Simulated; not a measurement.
# EuSe, PBE: a self-consistent calculation at fixed positions

Program: an electronic-structure code (development build), plane waves with its own PAW datasets. The cell is a known structure type with other elements put in, at an estimated volume. It was generated, and needn't be a real material.

## Input

Lengths are in Å, energies in eV and positions fractional. Keys for the starting density, mixing and convergence are left out.

```yaml
crystal:
  lattice:
    - [3.696239, 0.0, 0.0]
    - [0.0, 3.696239, 0.0]
    - [0.0, 0.0, 3.696239]
  atoms:
    - { symbol: Eu, position: [0.5, 0.5, 0.5] }
    - { symbol: Se, position: [0.0, 0.0, 0.0] }
kpoints:
  mp_grid: { grid: [5, 5, 5], shift: [0.0, 0.0, 0.0] }
magnetization:
  spin_polarized: false
scf:
  occupations: { method: fermi_dirac, width: 0.0166 }
  lower_state_search: "off"
hamiltonian:
  pseudopotentials: { kind: paw }
  xc: pbe
basis:
  ecutwfc: 420
```

## Result

- Free energy: -14231.6167 eV per cell, -7115.8084 eV per atom (its zero depends on the PAW datasets)
- Energy extrapolated to zero smearing: -14231.5838 eV per cell
- Valence electrons: 33
- k-points at the start of the run: 10
- Spin: not polarised

Electrons near each atom are the smooth valence density's integral over a sphere (radii in Å: Eu 1.40, Se 1.40). The spheres may overlap, only waves up to 11 Å⁻¹ are summed, and the values aren't ionic charges.

| Atom | Electrons |
|---|---|
| Eu 1 | 14.74 |
| Se 2 | 15.08 |

Long-wave Fourier components of the smooth valence density, as its integral over the cell times exp(-iG·r), in electrons:

| h k l | d, Å | Re | Im |
|---|---|---|---|
| 0 0 1 | 3.696 | 0.99 | 0.00 |
| 0 1 0 | 3.696 | 0.99 | 0.00 |
| 1 0 0 | 3.696 | 0.99 | 0.00 |
| 0 1 1 | 2.614 | 18.3 | 0.00 |
| 0 1 -1 | 2.614 | 18.3 | 0.00 |
| 1 0 1 | 2.614 | 18.3 | 0.00 |
| 1 0 -1 | 2.614 | 18.3 | 0.00 |
| 1 1 0 | 2.614 | 18.3 | 0.00 |
| 1 -1 0 | 2.614 | 18.3 | 0.00 |
| 1 1 1 | 2.134 | 1.60 | 0.00 |
| 1 1 -1 | 2.134 | 1.60 | 0.00 |
| 1 -1 1 | 2.134 | 1.60 | 0.00 |
| 1 -1 -1 | 2.134 | 1.60 | 0.00 |
| 0 0 2 | 1.848 | 12.3 | 0.00 |

A later search on this cell and these settings reached a state 91 meV per atom lower, so the state above isn't the ground state.
